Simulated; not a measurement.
# K2H7Si2, a composed functional: a self-consistent calculation at fixed positions

Program: an electronic-structure code (development build), plane waves with its own PAW datasets. The cell is a crystal's, with a point defect. It was generated, and needn't be a real material.

## Input

Lengths are in Å, energies in eV and positions fractional. Keys for the starting density, mixing and convergence are left out.

```yaml
crystal:
  lattice:
    - [4.960207, 0.00474, 0.029038]
    - [0.00474, 4.92032, 0.025933]
    - [0.040738, 0.036382, 6.959978]
  atoms:
    - { symbol: K, position: [0.753597, 0.251122, 0.246844] }
    - { symbol: K, position: [0.248239, 0.757102, 0.75158] }
    - { symbol: H, position: [0.253676, 0.527657, 0.147983] }
    - { symbol: H, position: [0.969923, 0.243001, 0.629534] }
    - { symbol: H, position: [0.25226, 0.954352, 0.144417] }
    - { symbol: H, position: [0.54147, 0.251232, 0.634336] }
    - { symbol: H, position: [0.749521, 0.456704, 0.855074] }
    - { symbol: H, position: [0.457841, 0.749545, 0.364997] }
    - { symbol: H, position: [0.738438, 0.041877, 0.856189] }
    - { symbol: Si, position: [0.755533, 0.241545, 0.747536] }
    - { symbol: Si, position: [0.251602, 0.745147, 0.247587] }
kpoints:
  mp_grid: { grid: [4, 4, 3], shift: [0.5, 0.5, 0.5] }
magnetization:
  spin_polarized: false
scf:
  occupations: { method: cold, width: 0.2251 }
  lower_state_search: "off"
hamiltonian:
  pseudopotentials: { kind: paw }
  xc: { exchange: { rpbe: 0.14, rpw86: 0.86 }, correlation: pbesol }
total_charge: 2
basis:
  ecutwfc: 420
```

## Result

- Free energy: -4528.3116 eV per cell, -411.6647 eV per atom (its zero depends on the PAW datasets)
- Energy extrapolated to zero smearing: -4528.3090 eV per cell
- Valence electrons: 31
- k-points at the start of the run: 24
- Spin: not polarised

Electrons near each atom are the smooth valence density's integral over a sphere (radii in Å: K 1.40, H 0.66, Si 1.40). The spheres may overlap, only waves up to 11 Å⁻¹ are summed, and the values aren't ionic charges.

| Atom | Electrons |
|---|---|
| K 1 | 7.76 |
| K 2 | 7.76 |
| H 3 | 0.85 |
| H 4 | 0.82 |
| H 5 | 0.88 |
| H 6 | 0.83 |
| H 7 | 0.85 |
| H 8 | 0.82 |
| H 9 | 0.89 |
| Si 10 | 4.77 |
| Si 11 | 4.24 |

Long-wave Fourier components of the smooth valence density, as its integral over the cell times exp(-iG·r), in electrons:

| h k l | d, Å | Re | Im |
|---|---|---|---|
| 0 0 1 | 6.959 | 0.63 | 0.70 |
| 1 0 0 | 4.960 | -0.69 | 0.24 |
| 0 1 0 | 4.920 | 0.32 | -0.99 |
| 1 0 1 | 4.062 | 6.02 | 0.53 |
| 0 1 1 | 4.037 | -6.14 | 1.10 |
| 1 0 -1 | 4.017 | -5.12 | -0.66 |
| 0 1 -1 | 3.998 | 6.11 | 0.05 |
| 1 1 0 | 3.496 | 15.8 | -1.07 |
| 1 -1 0 | 3.490 | -15.8 | 0.78 |
| 0 0 2 | 3.480 | -15.4 | -1.03 |
| 1 1 1 | 3.144 | -0.36 | 0.69 |
| 1 -1 1 | 3.121 | 0.63 | -0.72 |
| 1 -1 -1 | 3.119 | -1.28 | -0.30 |
| 1 1 -1 | 3.105 | 0.77 | 0.33 |

This state isn't known to be the ground state.
